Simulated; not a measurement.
# S4As4Ni4, r2SCAN: a self-consistent calculation at fixed positions

Program: an electronic-structure code (development build), plane waves with its own PAW datasets. The cell matches entry 1529673 of the Crystallography Open Database, at 0.984 times its volume per atom.

## Input

Lengths are in Å, energies in eV and positions fractional. Keys for the starting density, mixing and convergence are left out.

```yaml
crystal:
  lattice:
    - [5.65024219, 0.0, 0.0]
    - [0.0, 5.65024219, 0.0]
    - [0.0, 0.0, 5.65024219]
  atoms:
    - { symbol: S, position: [0.645, 0.645, 0.645] }
    - { symbol: S, position: [0.855, 0.355, 0.145] }
    - { symbol: S, position: [0.145, 0.855, 0.355] }
    - { symbol: S, position: [0.355, 0.145, 0.855] }
    - { symbol: As, position: [0.41, 0.41, 0.41] }
    - { symbol: As, position: [0.09, 0.59, 0.91] }
    - { symbol: As, position: [0.91, 0.09, 0.59] }
    - { symbol: As, position: [0.59, 0.91, 0.09] }
    - { symbol: Ni, position: [0.0, 0.0, 0.0] }
    - { symbol: Ni, position: [0.5, 0.0, 0.5] }
    - { symbol: Ni, position: [0.5, 0.5, 0.0] }
    - { symbol: Ni, position: [0.0, 0.5, 0.5] }
kpoints:
  mp_grid: { grid: [3, 3, 3], shift: [0.0, 0.0, 0.0] }
magnetization:
  spin_polarized: false
scf:
  occupations: { method: fermi_dirac, width: 0.1037 }
  lower_state_search: "off"
hamiltonian:
  pseudopotentials: { kind: paw }
  xc: r2scan
basis:
  ecutwfc: 500
```

## Result

- Free energy: -46465.7036 eV per cell, -3872.1420 eV per atom (its zero depends on the PAW datasets)
- Energy extrapolated to zero smearing: -46465.5692 eV per cell
- Valence electrons: 156
- k-points at the start of the run: 4
- Spin: not polarised

Electrons near each atom are the smooth valence density's integral over a sphere (radii in Å: S 1.32, As 1.40, Ni 1.38). The spheres may overlap, only waves up to 11 Å⁻¹ are summed, and the values aren't ionic charges.

| Atom | Electrons |
|---|---|
| S 1 | 5.51 |
| S 2 | 5.51 |
| S 3 | 5.51 |
| S 4 | 5.51 |
| As 5 | 14.11 |
| As 6 | 14.11 |
| As 7 | 14.11 |
| As 8 | 14.11 |
| Ni 9 | 17.94 |
| Ni 10 | 17.94 |
| Ni 11 | 17.94 |
| Ni 12 | 17.94 |

Long-wave Fourier components of the smooth valence density, as its integral over the cell times exp(-iG·r), in electrons:

| h k l | d, Å | Re | Im |
|---|---|---|---|
| 0 1 1 | 3.995 | 0.00 | 14.0 |
| 0 1 -1 | 3.995 | 0.00 | 14.0 |
| 1 0 1 | 3.995 | 0.00 | 14.0 |
| 1 0 -1 | 3.995 | 0.00 | -14.0 |
| 1 1 0 | 3.995 | 0.00 | 14.0 |
| 1 -1 0 | 3.995 | 0.00 | 14.0 |
| 1 1 1 | 3.262 | 28.6 | 0.72 |
| 1 1 -1 | 3.262 | 28.6 | -0.72 |
| 1 -1 1 | 3.262 | 28.6 | -0.72 |
| 1 -1 -1 | 3.262 | 28.6 | 0.72 |
| 0 0 2 | 2.825 | 67.0 | 0.00 |
| 0 2 0 | 2.825 | 67.0 | 0.00 |
| 2 0 0 | 2.825 | 67.0 | 0.00 |
| 0 1 2 | 2.527 | 0.00 | -22.5 |

This state isn't known to be the ground state.
